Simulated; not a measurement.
# Y2N4Pd2, r2SCAN +U with spin-orbit coupling: a self-consistent calculation at fixed positions

Program: an electronic-structure code (development build), plane waves with its own PAW datasets. The cell is a known structure type with other elements put in, at an estimated volume. It was generated, and needn't be a real material.

## Input

Lengths are in Å, energies in eV and positions fractional. Keys for the starting density, mixing and convergence are left out.

```yaml
crystal:
  lattice:
    - [1.783172, 3.088541, 0.0]
    - [-1.783172, 3.088541, 0.0]
    - [0.0, 0.0, 11.492082]
  atoms:
    - { symbol: "Y", position: [0.0, 0.0, 0.0] }
    - { symbol: "Y", position: [0.0, 0.0, 0.5] }
    - { symbol: "N", position: [0.3333, 0.3334, 0.0905] }
    - { symbol: "N", position: [0.6666, 0.6667, 0.5905] }
    - { symbol: "N", position: [0.3333, 0.3334, 0.4095] }
    - { symbol: "N", position: [0.6667, 0.6667, 0.9095] }
    - { symbol: Pd, position: [0.3333, 0.3334, 0.25], spin: 1, spin_axis: [0.5, 0.86603, 0.0] }
    - { symbol: Pd, position: [0.6666, 0.6667, 0.75], spin: 1, spin_axis: [0.5, 0.86603, 0.0] }
kpoints:
  mp_grid: { grid: [6, 6, 2], shift: [0.0, 0.0, 0.5] }
magnetization:
  noncollinear: true
  spin_orbit: true
scf:
  occupations: { method: methfessel_paxton, width: 0.0167 }
hamiltonian:
  pseudopotentials: { kind: paw_fr }
  xc: r2scan
  hubbard:
    projectors: all-electron-ortho-atomic
    sites: [{ species: Pd, l: d, u_eff: 2.86 }]
basis:
  ecutwfc: 500
```

## Result

- Free energy: -23205.0576 eV per cell, -2900.6322 eV per atom (its zero depends on the PAW datasets)
- Energy extrapolated to zero smearing: -23205.0576 eV per cell
- Valence electrons: 78
- k-points at the start of the run: 72
- Spin: spinor wavefunctions
- Total spin moment of the cell: about (0.3, 0.5, 0.0) μB

Electrons near each atom are the smooth valence density's integral over a sphere (radii in Å: Y 1.40, N 1.02, Pd 1.40). The spheres may overlap, only waves up to 11 Å⁻¹ are summed, and the values aren't ionic charges. The spin moments are the program's own, under a smooth weight round each atom that overlaps its neighbours', so an atom can show some of a neighbour's spin and they needn't add up to the total.

| Atom | Electrons | Spin moment (x, y, z), μB |
|---|---|---|
| Y 1 | 9.13 | 0.01, 0.01, 0.00 |
| Y 2 | 9.13 | 0.01, 0.01, 0.00 |
| N 3 | 4.95 | 0.26, 0.45, 0.00 |
| N 4 | 4.95 | -0.22, -0.37, 0.00 |
| N 5 | 4.95 | 0.26, 0.45, 0.00 |
| N 6 | 4.95 | -0.22, -0.37, 0.00 |
| Pd 7 | 17.77 | 0.37, 0.64, 0.00 |
| Pd 8 | 17.76 | -0.22, -0.38, 0.00 |

Eigenvalues of the Hubbard occupation matrices (spin and orbital together):

- Pd 7 4d: 0.68 0.71 0.72 0.84 0.97 0.97 0.99 0.99 0.99 0.99
- Pd 8 4d: 0.71 0.73 0.75 0.77 0.97 0.97 0.99 0.99 0.99 0.99

Long-wave Fourier components of the smooth valence density, as its integral over the cell times exp(-iG·r), in electrons:

| h k l | d, Å | Re | Im |
|---|---|---|---|
| 0 0 2 | 5.746 | -6.58 | 0.00 |
| 0 0 3 | 3.831 | 0.00 | 0.02 |
| 0 1 0 | 3.088 | -8.05 | 0.00 |
| 1 0 0 | 3.088 | -8.05 | -0.01 |
| 1 1 0 | 3.088 | -8.04 | 0.01 |
| 0 1 1 | 2.983 | -26.2 | 0.01 |
| 0 1 -1 | 2.983 | 26.2 | -0.01 |
| 1 0 1 | 2.983 | -26.2 | -0.01 |
| 1 0 -1 | 2.983 | 26.2 | 0.01 |
| 1 1 1 | 2.983 | 26.2 | 0.00 |
| 1 1 -1 | 2.983 | -26.3 | 0.00 |
| 0 0 4 | 2.873 | 24.1 | 0.00 |
| 0 1 2 | 2.720 | 17.3 | -0.01 |
| 0 1 -2 | 2.720 | 17.3 | -0.01 |

This state isn't known to be the ground state.
